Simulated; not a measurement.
# Sr2Ni4P7As, r2SCAN +U: a self-consistent calculation at fixed positions

Program: an electronic-structure code (development build), plane waves with its own PAW datasets. The cell is a crystal's, with a point defect. It was generated, and needn't be a real material.

## Input

Lengths are in Å, energies in eV and positions fractional. Keys for the starting density, mixing and convergence are left out.

```yaml
crystal:
  lattice:
    - [-5.221118, -0.013993, -0.085588]
    - [2.766788, 0.179826, 9.138492]
    - [2.623439, 4.980195, 0.129948]
  atoms:
    - { symbol: Sr, position: [0.629515, 0.246986, 0.281602], spin: 0.0 }
    - { symbol: Sr, position: [0.380438, 0.75273, 0.733325], spin: 0.0 }
    - { symbol: Ni, position: [0.040409, 0.01941, 0.267154], spin: 2.0 }
    - { symbol: Ni, position: [0.26474, 0.481412, 0.227642], spin: 2.0 }
    - { symbol: Ni, position: [0.975189, 0.978754, 0.752247], spin: 2.0 }
    - { symbol: Ni, position: [0.766141, 0.519061, 0.75405], spin: 2.0 }
    - { symbol: P, position: [0.340322, 0.127544, 0.658713], spin: 0.0 }
    - { symbol: As, position: [0.855488, 0.128551, 0.865792], spin: 0.0 }
    - { symbol: P, position: [0.069567, 0.347003, 0.872177], spin: 0.0 }
    - { symbol: P, position: [0.333083, 0.34533, 0.651973], spin: 0.0 }
    - { symbol: P, position: [0.687188, 0.877865, 0.353617], spin: 0.0 }
    - { symbol: P, position: [0.180446, 0.86735, 0.116515], spin: 0.0 }
    - { symbol: P, position: [0.92465, 0.630983, 0.116153], spin: 0.0 }
    - { symbol: P, position: [0.688103, 0.647906, 0.386998], spin: 0.0 }
  symmetry: { detect: false, time_reversal: true }
kpoints:
  mp_grid: { grid: [4, 2, 4], shift: [0.0, 0.5, 0.5] }
magnetization:
  spin_polarized: true
scf:
  occupations: { method: fermi_dirac }
  lower_state_search: "off"
hamiltonian:
  pseudopotentials: { kind: paw }
  xc: r2scan
  hubbard:
    projectors: all-electron-ortho-atomic
    sites: [{ species: Ni, l: d, u_eff: 6.85 }]
total_charge: 1
basis:
  ecutwfc: 500
```

## Result

- Free energy: -40677.7049 eV per cell, -2905.5503 eV per atom (its zero depends on the PAW datasets)
- Energy extrapolated to zero smearing: -40677.6488 eV per cell
- Valence electrons: 141
- k-points at the start of the run: 16
- Spin: collinear
- Total spin moment of the cell: about 2.6 μB

Electrons near each atom are the smooth valence density's integral over a sphere (radii in Å: Sr 1.40, Ni 1.38, P 1.39, As 1.40). The spheres may overlap, only waves up to 11 Å⁻¹ are summed, and the values aren't ionic charges. The spin moments are the program's own, from other spheres that don't overlap.

| Atom | Electrons | Spin moment, μB |
|---|---|---|
| Sr 1 | 8.03 | 0.00 |
| Sr 2 | 7.99 | 0.00 |
| Ni 3 | 18.19 | 0.88 |
| Ni 4 | 17.86 | 0.93 |
| Ni 5 | 18.69 | 0.00 |
| Ni 6 | 18.06 | 0.87 |
| P 7 | 5.04 | -0.01 |
| As 8 | 15.03 | 0.00 |
| P 9 | 5.16 | -0.01 |
| P 10 | 4.98 | -0.02 |
| P 11 | 5.01 | -0.01 |
| P 12 | 4.98 | -0.01 |
| P 13 | 4.78 | -0.03 |
| P 14 | 5.00 | -0.02 |

Long-wave Fourier components of the smooth valence density, as its integral over the cell times exp(-iG·r), in electrons:

| h k l | d, Å | Re | Im |
|---|---|---|---|
| 0 1 0 | 9.088 | 8.70 | -7.30 |
| 0 0 1 | 4.971 | 6.37 | 8.54 |
| 0 2 0 | 4.544 | 43.6 | -9.13 |
| 1 -1 -1 | 4.537 | -16.2 | 10.9 |
| 1 -1 0 | 4.484 | 29.2 | 6.84 |
| 1 0 0 | 4.457 | 30.5 | 6.18 |
| 1 0 -1 | 4.437 | 40.2 | -5.43 |
| 0 1 1 | 4.429 | -1.67 | 0.82 |
| 0 1 -1 | 4.296 | 2.13 | -8.96 |
| 1 -2 -1 | 3.764 | 25.3 | 5.72 |
| 1 -2 0 | 3.693 | 16.8 | 4.83 |
| 1 1 0 | 3.648 | 34.1 | -0.46 |
| 1 1 -1 | 3.598 | -17.8 | -2.07 |
| 0 2 1 | 3.416 | 8.60 | -5.53 |

This state isn't known to be the ground state.
